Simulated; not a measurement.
# CeS, a composed functional: a self-consistent calculation at fixed positions

Program: an electronic-structure code (development build), plane waves with its own PAW datasets. The cell is a known structure type with other elements put in, at an estimated volume. It was generated, and needn't be a real material.

## Input

Lengths are in Å, energies in eV and positions fractional. Keys for the starting density, mixing and convergence are left out.

```yaml
crystal:
  lattice:
    - [0.0, 3.083697, 3.083697]
    - [3.083697, 0.0, 3.083697]
    - [3.083697, 3.083697, 0.0]
  atoms:
    - { symbol: Ce, position: [0.0, 0.0, 0.0] }
    - { symbol: S, position: [0.5, 0.5, 0.5] }
kpoints:
  mp_grid: { grid: [3, 3, 3], shift: [0, 0, 0] }
magnetization:
  spin_polarized: false
scf:
  occupations: { method: fermi_dirac }
hamiltonian:
  pseudopotentials: { kind: paw }
  xc: { preset: r2scan0, exx: 0.209 }
basis:
  ecutwfc: 500
```

## Result

The hybrid ran on the mesh above. Its free energy and density were then corrected to a 5×5×5 mesh, by adding the change that an r2SCAN run showed between the two meshes.

- Free energy: -7497.7107 eV per cell, -3748.8554 eV per atom (its zero depends on the PAW datasets)
- Valence electrons: 18
- Spin: not polarised

Electrons near each atom are the smooth valence density's integral over a sphere (radii in Å: Ce 1.40, S 1.32). The spheres may overlap, only waves up to 11 Å⁻¹ are summed, and the values aren't ionic charges.

| Atom | Electrons |
|---|---|
| Ce 1 | 9.20 |
| S 2 | 5.33 |

Long-wave Fourier components of the smooth valence density, as its integral over the cell times exp(-iG·r), in electrons:

| h k l | d, Å | Re | Im |
|---|---|---|---|
| 0 0 1 | 3.561 | 2.40 | 0.00 |
| 0 1 0 | 3.561 | 2.40 | 0.00 |
| 1 0 0 | 3.561 | 2.42 | 0.00 |
| 1 1 1 | 3.561 | 2.42 | 0.00 |
| 0 1 1 | 3.084 | 7.56 | 0.00 |
| 1 0 1 | 3.084 | 7.57 | 0.00 |
| 1 1 0 | 3.084 | 7.55 | 0.00 |
| 0 1 -1 | 2.180 | 3.36 | 0.00 |
| 1 0 -1 | 2.180 | 3.35 | 0.00 |
| 1 1 2 | 2.180 | 3.32 | 0.00 |
| 1 2 1 | 2.180 | 3.35 | 0.00 |
| 1 -1 0 | 2.180 | 3.32 | 0.00 |
| 2 1 1 | 2.180 | 3.29 | 0.00 |
| 0 1 2 | 1.859 | 0.65 | 0.00 |

A later search on this cell and these settings reached a state 17 meV per atom lower, so the state above isn't the ground state.
